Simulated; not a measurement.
# Cr2Sb2, a composed functional: a self-consistent calculation at fixed positions

Program: an electronic-structure code (development build), plane waves with its own PAW datasets. The cell is a known structure type with other elements put in, at an estimated volume. It was generated, and needn't be a real material.

## Input

Lengths are in Å, energies in eV and positions fractional. Keys for the starting density, mixing and convergence are left out.

```yaml
crystal:
  lattice:
    - [2.006629, 3.47558, 0.0]
    - [-2.006629, 3.47558, 0.0]
    - [0.0, 0.0, 5.504179]
  atoms:
    - { symbol: Cr, position: [0.0, 0.0, 0.0] }
    - { symbol: Cr, position: [0.0, 0.0, 0.5] }
    - { symbol: Sb, position: [0.33333, 0.33334, 0.25] }
    - { symbol: Sb, position: [0.66666, 0.66667, 0.75] }
kpoints:
  mp_grid: { grid: [5, 5, 3], shift: [0.0, 0.0, 0.0] }
magnetization:
  spin_polarized: false
scf:
  occupations: { method: fermi_dirac }
  lower_state_search: "off"
hamiltonian:
  pseudopotentials: { kind: paw }
  xc: { exchange: b88, correlation: pbe }
basis:
  ecutwfc: 420
```

## Result

- Free energy: -19777.0450 eV per cell, -4944.2613 eV per atom (its zero depends on the PAW datasets)
- Energy extrapolated to zero smearing: -19776.9116 eV per cell
- Valence electrons: 58
- k-points at the start of the run: 10
- Spin: not polarised

Electrons near each atom are the smooth valence density's integral over a sphere (radii in Å: Cr 1.40, Sb 1.40). The spheres may overlap, only waves up to 11 Å⁻¹ are summed, and the values aren't ionic charges.

| Atom | Electrons |
|---|---|
| Cr 1 | 13.46 |
| Cr 2 | 13.46 |
| Sb 3 | 13.29 |
| Sb 4 | 13.29 |

Long-wave Fourier components of the smooth valence density, as its integral over the cell times exp(-iG·r), in electrons:

| h k l | d, Å | Re | Im |
|---|---|---|---|
| 0 1 0 | 3.476 | 10.6 | 0.00 |
| 1 1 0 | 3.476 | 10.6 | 0.00 |
| 1 0 0 | 3.476 | 10.6 | 0.00 |
| 0 1 1 | 2.939 | -15.1 | 0.00 |
| 0 1 -1 | 2.939 | 15.1 | 0.00 |
| 1 0 1 | 2.939 | -15.1 | 0.00 |
| 1 0 -1 | 2.939 | 15.1 | 0.00 |
| 1 1 1 | 2.939 | 15.1 | 0.00 |
| 1 1 -1 | 2.939 | -15.1 | 0.00 |
| 0 0 2 | 2.752 | 1.07 | 0.00 |
| 0 1 2 | 2.158 | 20.6 | 0.00 |
| 0 1 -2 | 2.158 | 20.6 | 0.00 |
| 1 0 2 | 2.158 | 20.6 | 0.00 |
| 1 0 -2 | 2.158 | 20.6 | 0.00 |

This state isn't known to be the ground state.
